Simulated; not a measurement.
# Sc2Cl2O4H4, PBE: a self-consistent calculation at fixed positions

Program: an electronic-structure code (development build), plane waves with its own PAW datasets. The cell is a known structure type with other elements put in, then strained and with its atoms displaced. It was generated, and needn't be a real material.

## Input

Lengths are in Å, energies in eV and positions fractional. Keys for the starting density, mixing and convergence are left out.

```yaml
crystal:
  lattice:
    - [5.825975, -0.010302, 0.045004]
    - [-0.006211, 3.54031, -0.000222]
    - [-2.139979, 0.003491, 5.758769]
  atoms:
    - { symbol: Sc, position: [0.298724, 0.252605, 0.124338] }
    - { symbol: Sc, position: [0.688813, 0.732434, 0.87686] }
    - { symbol: Cl, position: [0.247525, 0.745721, 0.43287] }
    - { symbol: Cl, position: [0.766579, 0.260039, 0.569571] }
    - { symbol: O, position: [0.112216, 0.755999, 0.921532] }
    - { symbol: O, position: [0.909801, 0.268991, 0.102476] }
    - { symbol: H, position: [0.128037, 0.752889, 0.775239] }
    - { symbol: H, position: [0.885611, 0.275273, 0.225932] }
    - { symbol: O, position: [0.558568, 0.760569, 0.16969] }
    - { symbol: O, position: [0.447953, 0.242134, 0.8348] }
    - { symbol: H, position: [0.686321, 0.755074, 0.308052] }
    - { symbol: H, position: [0.319396, 0.260708, 0.687964] }
kpoints:
  mp_grid: { grid: [4, 5, 3], shift: [0.0, 0.0, 0.0] }
magnetization:
  spin_polarized: false
scf:
  occupations: { method: fermi_dirac }
  lower_state_search: "off"
hamiltonian:
  pseudopotentials: { kind: paw }
  xc: pbe
basis:
  ecutwfc: 420
```

## Result

- Free energy: -8775.5801 eV per cell, -731.2983 eV per atom (its zero depends on the PAW datasets)
- Energy extrapolated to zero smearing: -8775.5801 eV per cell
- Valence electrons: 64
- k-points at the start of the run: 31
- Spin: not polarised

Electrons near each atom are the smooth valence density's integral over a sphere (radii in Å: Sc 1.40, Cl 1.28, O 0.95, H 0.66). The spheres may overlap, only waves up to 11 Å⁻¹ are summed, and the values aren't ionic charges.

| Atom | Electrons |
|---|---|
| Sc 1 | 9.59 |
| Sc 2 | 9.53 |
| Cl 3 | 6.30 |
| Cl 4 | 6.28 |
| O 5 | 5.91 |
| O 6 | 6.02 |
| H 7 | 1.15 |
| H 8 | 1.55 |
| O 9 | 5.94 |
| O 10 | 5.91 |
| H 11 | 1.20 |
| H 12 | 1.08 |

Long-wave Fourier components of the smooth valence density, as its integral over the cell times exp(-iG·r), in electrons:

| h k l | d, Å | Re | Im |
|---|---|---|---|
| 0 0 1 | 5.775 | 16.9 | -0.79 |
| 1 0 0 | 5.477 | -6.30 | -0.69 |
| 1 0 -1 | 4.894 | 4.77 | 0.29 |
| 0 1 0 | 3.540 | -1.23 | -0.02 |
| 1 0 1 | 3.432 | -6.33 | -1.64 |
| 0 1 -1 | 3.018 | 2.49 | 0.34 |
| 0 1 1 | 3.018 | -3.11 | 0.16 |
| 1 0 -2 | 3.013 | 6.37 | 0.56 |
| 1 -1 0 | 2.978 | 1.97 | 0.03 |
| 1 1 0 | 2.969 | -3.17 | -2.12 |
| 0 0 2 | 2.888 | 2.15 | -0.58 |
| 2 0 -1 | 2.884 | 0.20 | -1.51 |
| 1 -1 -1 | 2.872 | 0.70 | -0.91 |
| 1 1 -1 | 2.864 | -2.44 | -1.53 |

This state isn't known to be the ground state.
